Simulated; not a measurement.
# Ga6Tl2H6, a composed functional: a self-consistent calculation at fixed positions

Program: an electronic-structure code (development build), plane waves with its own PAW datasets. The cell is a known structure type with other elements put in, at an estimated volume, with no exact symmetry. It was generated, and needn't be a real material.

## Input

Lengths are in Å, energies in eV and positions fractional. Keys for the starting density, mixing and convergence are left out.

```yaml
crystal:
  lattice:
    - [-0.04175673, 4.78264841, 4.83086117]
    - [4.74552078, 0.0120149, 4.77708954]
    - [4.75096108, 4.73431708, 0.0065746]
  atoms:
    - { symbol: Ga, position: [0.865166, 0.130449, 0.142745] }
    - { symbol: Ga, position: [0.17284, 0.876091, 0.110498] }
    - { symbol: Ga, position: [0.147774, 0.857388, 0.863735] }
    - { symbol: Ga, position: [0.849309, 0.139093, 0.867737] }
    - { symbol: Ga, position: [0.149376, 0.165149, 0.858156] }
    - { symbol: Ga, position: [0.879807, 0.874741, 0.141269] }
    - { symbol: Tl, position: [0.251561, 0.236445, 0.261633] }
    - { symbol: Tl, position: [0.758084, 0.76387, 0.710798] }
    - { symbol: H, position: [0.742793, 0.251085, 0.260089] }
    - { symbol: H, position: [0.275813, 0.715498, 0.266361] }
    - { symbol: H, position: [0.266537, 0.746015, 0.721989] }
    - { symbol: H, position: [0.761945, 0.263559, 0.715007] }
    - { symbol: H, position: [0.270402, 0.266387, 0.73693] }
    - { symbol: H, position: [0.726865, 0.739792, 0.267565] }
kpoints:
  mp_grid: { grid: [3, 4, 4], shift: [0.0, 0.0, 0.0] }
magnetization:
  spin_polarized: false
scf:
  occupations: { method: gaussian, width: 0.0432 }
  lower_state_search: "off"
hamiltonian:
  pseudopotentials: { kind: paw }
  xc: { exchange: { rpbe: 0.58, slater: 0.42 }, correlation: pbe }
basis:
  ecutwfc: 420
```

## Result

- Free energy: -45062.0507 eV per cell, -3218.7179 eV per atom (its zero depends on the PAW datasets)
- Energy extrapolated to zero smearing: -45062.0507 eV per cell
- Valence electrons: 110
- k-points at the start of the run: 26
- Spin: not polarised

Electrons near each atom are the smooth valence density's integral over a sphere (radii in Å: Ga 1.40, Tl 1.40, H 0.66). The spheres may overlap, only waves up to 11 Å⁻¹ are summed, and the values aren't ionic charges.

| Atom | Electrons |
|---|---|
| Ga 1 | 16.13 |
| Ga 2 | 15.50 |
| Ga 3 | 15.14 |
| Ga 4 | 15.08 |
| Ga 5 | 14.84 |
| Ga 6 | 16.21 |
| Tl 7 | 11.13 |
| Tl 8 | 11.13 |
| H 9 | 1.03 |
| H 10 | 0.88 |
| H 11 | 0.93 |
| H 12 | 0.99 |
| H 13 | 1.15 |
| H 14 | 0.76 |

Long-wave Fourier components of the smooth valence density, as its integral over the cell times exp(-iG·r), in electrons:

| h k l | d, Å | Re | Im |
|---|---|---|---|
| 1 0 0 | 5.568 | 41.8 | -2.83 |
| 1 1 1 | 5.503 | 43.6 | -4.10 |
| 0 0 1 | 5.493 | 41.7 | 0.54 |
| 0 1 0 | 5.485 | 45.8 | -1.93 |
| 1 1 0 | 4.800 | 22.2 | -1.22 |
| 0 1 1 | 4.769 | 22.9 | -3.94 |
| 1 0 1 | 4.752 | 22.2 | -4.26 |
| 1 0 -1 | 3.400 | 25.5 | -4.17 |
| 2 1 1 | 3.399 | 23.4 | 1.11 |
| 1 -1 0 | 3.379 | 24.8 | 0.95 |
| 1 2 1 | 3.367 | 26.7 | 0.41 |
| 0 1 -1 | 3.356 | 28.1 | 0.38 |
| 1 1 2 | 3.353 | 26.6 | -2.21 |
| 2 1 0 | 2.910 | 1.22 | 3.16 |

This state isn't known to be the ground state.
